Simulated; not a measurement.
# AuH6MgSr2, r2SCAN: a self-consistent calculation at fixed positions

Program: an electronic-structure code (development build), plane waves with its own PAW datasets. The cell is a known structure type with other elements put in, at an estimated volume. It was generated, and needn't be a real material.

## Input

Lengths are in Å, energies in eV and positions fractional. Keys for the starting density, mixing and convergence are left out.

```yaml
crystal:
  lattice:
    - [0.0, 5.602782, 0.0]
    - [5.602782, 0.0, 0.0]
    - [2.801391, 2.801391, -3.984342]
  atoms:
    - { symbol: Au, position: [0.0, 0.0, 0.0] }
    - { symbol: H, position: [0.2466, 0.2466, 0.0] }
    - { symbol: H, position: [0.2466, 0.7534, 0.0] }
    - { symbol: H, position: [0.7534, 0.7534, 0.0] }
    - { symbol: H, position: [0.7534, 0.2466, 0.0] }
    - { symbol: Mg, position: [0.5, 0.5, 0.0] }
    - { symbol: H, position: [0.2471, 0.2471, 0.5058] }
    - { symbol: H, position: [0.7529, 0.7529, 0.4942] }
    - { symbol: Sr, position: [0.75, 0.25, 0.5] }
    - { symbol: Sr, position: [0.25, 0.75, 0.5] }
kpoints:
  mp_grid: { grid: [4, 4, 5], shift: [0.0, 0.0, 0.5] }
magnetization:
  spin_polarized: false
scf:
  occupations: { method: fermi_dirac }
  lower_state_search: "off"
hamiltonian:
  pseudopotentials: { kind: paw }
  xc: r2scan
basis:
  ecutwfc: 500
```

## Result

- Free energy: -22298.3592 eV per cell, -2229.8359 eV per atom (its zero depends on the PAW datasets)
- Energy extrapolated to zero smearing: -22298.3262 eV per cell
- Valence electrons: 55
- k-points at the start of the run: 27
- Spin: not polarised

Electrons near each atom are the smooth valence density's integral over a sphere (radii in Å: Au 1.40, H 0.66, Mg 1.40, Sr 1.40). The spheres may overlap, only waves up to 11 Å⁻¹ are summed, and the values aren't ionic charges.

| Atom | Electrons |
|---|---|
| Au 1 | 18.05 |
| H 2 | 0.65 |
| H 3 | 0.65 |
| H 4 | 0.65 |
| H 5 | 0.65 |
| Mg 6 | 9.21 |
| H 7 | 0.64 |
| H 8 | 0.64 |
| Sr 9 | 8.02 |
| Sr 10 | 8.02 |

Long-wave Fourier components of the smooth valence density, as its integral over the cell times exp(-iG·r), in electrons:

| h k l | d, Å | Re | Im |
|---|---|---|---|
| 0 1 0 | 4.583 | 7.03 | 0.00 |
| 0 1 1 | 4.583 | 7.02 | 0.00 |
| 1 0 0 | 4.583 | 7.03 | 0.00 |
| 1 0 1 | 4.583 | 7.02 | 0.00 |
| 0 0 1 | 3.984 | 11.9 | 0.00 |
| 1 1 1 | 3.962 | 11.9 | 0.00 |
| 1 -1 0 | 3.962 | 11.9 | 0.00 |
| 1 1 0 | 2.809 | 25.1 | 0.00 |
| 1 1 2 | 2.809 | 25.1 | 0.00 |
| 1 -1 1 | 2.809 | 25.1 | 0.00 |
| 1 -1 -1 | 2.809 | 25.1 | 0.00 |
| 0 2 1 | 2.801 | 25.0 | 0.00 |
| 2 0 1 | 2.801 | 25.0 | 0.00 |
| 0 1 2 | 2.400 | 2.86 | 0.00 |

This state isn't known to be the ground state.
